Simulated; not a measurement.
# Pd2B2Lu, r2SCAN0: a self-consistent calculation at fixed positions

Program: an electronic-structure code (development build), plane waves with its own PAW datasets. The cell is a known structure type with other elements put in, then strained and with its atoms displaced. It was generated, and needn't be a real material.

## Input

Lengths are in Å, energies in eV and positions fractional. Keys for the starting density, mixing and convergence are left out.

```yaml
crystal:
  lattice:
    - [-0.005887, 3.730981, 0.003082]
    - [3.728348, -0.005887, 0.012752]
    - [1.845872, 1.858835, -4.481189]
  atoms:
    - { symbol: Pd, position: [0.758953, 0.233945, 0.504049] }
    - { symbol: Pd, position: [0.265625, 0.712032, 0.500123] }
    - { symbol: B, position: [0.453816, 0.360543, 0.222177] }
    - { symbol: B, position: [0.567182, 0.620555, 0.761851] }
    - { symbol: Lu, position: [0.999344, 0.93906, 0.041184] }
kpoints:
  mp_grid: { grid: [3, 3, 3], shift: [0, 0, 0] }
magnetization:
  spin_polarized: false
scf:
  occupations: { method: fermi_dirac, width: 0.0195 }
hamiltonian:
  pseudopotentials: { kind: paw }
  xc: r2scan0
basis:
  ecutwfc: 500
```

## Result

The hybrid ran on the mesh above. Its free energy and density were then corrected to a 5×5×4 mesh, by adding the change that an r2SCAN run showed between the two meshes.

- Free energy: -29022.5417 eV per cell, -5804.5083 eV per atom (its zero depends on the PAW datasets)
- Valence electrons: 67
- k-points at the start of the run: 14
- Spin: not polarised

Electrons near each atom are the smooth valence density's integral over a sphere (radii in Å: Pd 1.40, B 1.15, Lu 1.40). The spheres may overlap, only waves up to 11 Å⁻¹ are summed, and the values aren't ionic charges.

| Atom | Electrons |
|---|---|
| Pd 1 | 17.97 |
| Pd 2 | 17.99 |
| B 3 | 2.84 |
| B 4 | 2.90 |
| Lu 5 | 23.02 |

Long-wave Fourier components of the smooth valence density, as its integral over the cell times exp(-iG·r), in electrons:

| h k l | d, Å | Re | Im |
|---|---|---|---|
| 0 0 1 | 4.489 | -8.77 | -4.90 |
| 0 1 0 | 3.452 | 13.2 | 6.50 |
| 1 0 0 | 3.447 | 14.9 | 0.33 |
| 1 0 1 | 3.443 | 16.7 | -4.66 |
| 0 1 1 | 3.435 | 17.8 | 2.34 |
| 1 -1 0 | 2.641 | -3.60 | -1.00 |
| 1 1 1 | 2.633 | -3.04 | 0.46 |
| 0 1 -1 | 2.342 | 13.6 | 8.86 |
| 1 0 -1 | 2.336 | 14.9 | 3.69 |
| 1 0 2 | 2.333 | 13.9 | -7.06 |
| 0 1 2 | 2.326 | 13.3 | -2.07 |
| 1 -1 1 | 2.280 | 27.9 | -12.9 |
| 1 1 0 | 2.277 | 31.2 | 6.95 |
| 1 -1 -1 | 2.273 | 31.8 | -5.89 |

This state isn't known to be the ground state.
